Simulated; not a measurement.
# DyV2O8K3, RPBE: a self-consistent calculation at fixed positions

Program: an electronic-structure code (development build), plane waves with its own PAW datasets. The cell is strained, with displaced atoms. It was generated, and needn't be a real material.

## Input

Lengths are in Å, energies in eV and positions fractional. Keys for the starting density, mixing and convergence are left out.

```yaml
crystal:
  lattice:
    - [6.02532733, 0.05893995, 3.58e-05]
    - [-2.96162012, 5.01596259, 0.03034886]
    - [4.613e-05, 0.04518348, 7.72549456]
  atoms:
    - { symbol: Dy, position: [0.99833327, 0.99099034, 0.49884956] }
    - { symbol: V, position: [0.67132999, 0.32583471, 0.74560604] }
    - { symbol: V, position: [0.31644274, 0.65395663, 0.25177675] }
    - { symbol: O, position: [0.6746772, 0.34183662, 0.95384359] }
    - { symbol: O, position: [0.3236156, 0.66133033, 0.04325002] }
    - { symbol: O, position: [0.35544287, 0.16825385, 0.67018225] }
    - { symbol: O, position: [0.8353076, 0.17380246, 0.6772885] }
    - { symbol: O, position: [0.82923441, 0.65036657, 0.67683171] }
    - { symbol: O, position: [0.16675444, 0.33957888, 0.32199256] }
    - { symbol: O, position: [0.16563904, 0.82766425, 0.31718455] }
    - { symbol: O, position: [0.65066838, 0.82438601, 0.3281252] }
    - { symbol: K, position: [0.67724132, 0.33751535, 0.29995607] }
    - { symbol: K, position: [0.34396196, 0.67648808, 0.7034339] }
    - { symbol: K, position: [0.00767313, 0.00643142, 0.99923491] }
kpoints:
  mp_grid: { grid: [4, 4, 3], shift: [0.5, 0.5, 0.0] }
magnetization:
  spin_polarized: false
scf:
  occupations: { method: fermi_dirac }
  lower_state_search: "off"
hamiltonian:
  pseudopotentials: { kind: paw }
  xc: rpbe
basis:
  ecutwfc: 420
```

## Result

- Free energy: -25641.3604 eV per cell, -1831.5257 eV per atom (its zero depends on the PAW datasets)
- Energy extrapolated to zero smearing: -25640.9407 eV per cell
- Valence electrons: 121
- k-points at the start of the run: 24
- Spin: not polarised

Electrons near each atom are the smooth valence density's integral over a sphere (radii in Å: Dy 1.40, V 1.40, O 0.95, K 1.40). The spheres may overlap, only waves up to 11 Å⁻¹ are summed, and the values aren't ionic charges.

| Atom | Electrons |
|---|---|
| Dy 1 | 18.05 |
| V 2 | 15.14 |
| V 3 | 14.95 |
| O 4 | 5.76 |
| O 5 | 5.75 |
| O 6 | 5.72 |
| O 7 | 5.76 |
| O 8 | 5.77 |
| O 9 | 5.80 |
| O 10 | 5.74 |
| O 11 | 5.67 |
| K 12 | 7.85 |
| K 13 | 7.86 |
| K 14 | 7.80 |

Long-wave Fourier components of the smooth valence density, as its integral over the cell times exp(-iG·r), in electrons:

| h k l | d, Å | Re | Im |
|---|---|---|---|
| 0 0 1 | 7.725 | -19.9 | -0.07 |
| 1 0 0 | 5.218 | 6.46 | 0.14 |
| 1 -1 0 | 5.128 | 2.79 | -0.77 |
| 0 1 0 | 5.044 | 3.90 | 0.23 |
| 1 0 1 | 4.336 | -32.0 | -2.95 |
| 1 0 -1 | 4.312 | 6.00 | 0.66 |
| 1 -1 -1 | 4.284 | -31.3 | 1.67 |
| 1 -1 1 | 4.260 | 3.73 | 0.06 |
| 0 1 1 | 4.247 | 3.47 | 0.53 |
| 0 1 -1 | 4.201 | -31.7 | -1.90 |
| 0 0 2 | 3.862 | -18.1 | -0.01 |
| 1 0 2 | 3.114 | 20.8 | 0.65 |
| 1 0 -2 | 3.096 | 26.0 | -0.63 |
| 1 -1 -2 | 3.094 | 24.6 | -1.51 |

This state isn't known to be the ground state.
